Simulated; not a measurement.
# Cd2Cr2O8, PBEsol with spin-orbit coupling: a self-consistent calculation at fixed positions

Program: an electronic-structure code (development build), plane waves with its own PAW datasets. The cell is strained, with displaced atoms. It was generated, and needn't be a real material.

## Input

Lengths are in Å, energies in eV and positions fractional. Keys for the starting density, mixing and convergence are left out.

```yaml
crystal:
  lattice:
    - [2.878814, 4.258993, -0.017846]
    - [2.854226, -4.242988, 0.131299]
    - [-0.13839, 0.11842, -7.078045]
  atoms:
    - { symbol: Cd, position: [0.007108, 0.967943, 0.004937] }
    - { symbol: Cd, position: [0.974256, 0.007531, 0.48707] }
    - { symbol: Cr, position: [0.337107, 0.641598, 0.778808] }
    - { symbol: Cr, position: [0.655232, 0.370301, 0.257774] }
    - { symbol: O, position: [0.237699, 0.770785, 0.999942] }
    - { symbol: O, position: [0.761812, 0.250857, 0.489359] }
    - { symbol: O, position: [0.744848, 0.248299, 0.046426] }
    - { symbol: O, position: [0.242457, 0.791565, 0.52288] }
    - { symbol: O, position: [0.261288, 0.297356, 0.765118] }
    - { symbol: O, position: [0.764271, 0.704903, 0.234639] }
    - { symbol: O, position: [0.279415, 0.250566, 0.284393] }
    - { symbol: O, position: [0.742623, 0.778196, 0.748414] }
kpoints:
  mp_grid: { grid: [4, 4, 3], shift: [0.5, 0.5, 0.5] }
magnetization:
  noncollinear: true
  spin_orbit: true
scf:
  occupations: { method: gaussian, width: 0.2916 }
hamiltonian:
  pseudopotentials: { kind: paw_fr }
  xc: pbesol
basis:
  ecutwfc: 420
```

## Result

- Free energy: -27550.9261 eV per cell, -2295.9105 eV per atom (its zero depends on the PAW datasets)
- Energy extrapolated to zero smearing: -27550.9064 eV per cell
- Valence electrons: 116
- k-points at the start of the run: 24
- Spin: spinor wavefunctions, with every site's spin moment under 0.01 μB

Electrons near each atom are the smooth valence density's integral over a sphere (radii in Å: Cd 1.40, Cr 1.40, O 0.95). The spheres may overlap, only waves up to 11 Å⁻¹ are summed, and the values aren't ionic charges.

| Atom | Electrons |
|---|---|
| Cd 1 | 19.11 |
| Cd 2 | 19.03 |
| Cr 3 | 14.45 |
| Cr 4 | 15.43 |
| O 5 | 5.67 |
| O 6 | 5.53 |
| O 7 | 5.55 |
| O 8 | 5.40 |
| O 9 | 5.60 |
| O 10 | 5.74 |
| O 11 | 5.55 |
| O 12 | 5.49 |

Long-wave Fourier components of the smooth valence density, as the integral over the cell of the density times exp(-iG·r), in electrons:

| h k l | d, Å | Re | Im |
|---|---|---|---|
| 0 0 1 | 7.071 | 1.24 | -3.31 |
| 1 0 0 | 4.766 | 20.4 | 1.73 |
| 0 1 0 | 4.736 | 17.8 | 2.81 |
| 1 -1 0 | 4.249 | 24.6 | -3.88 |
| 0 1 -1 | 4.033 | 16.7 | 7.18 |
| 1 0 -1 | 3.977 | -21.0 | -3.16 |
| 1 0 1 | 3.927 | 19.6 | -5.71 |
| 0 1 1 | 3.844 | -20.3 | 7.07 |
| 1 -1 1 | 3.699 | -24.7 | -5.85 |
| 1 -1 -1 | 3.588 | 22.9 | -2.93 |
| 0 0 2 | 3.535 | 9.46 | 4.50 |
| 0 1 -2 | 2.906 | 39.3 | 3.68 |
| 1 1 0 | 2.865 | 43.6 | 4.10 |
| 1 0 -2 | 2.858 | 30.8 | 1.43 |

This state isn't known to be the ground state.
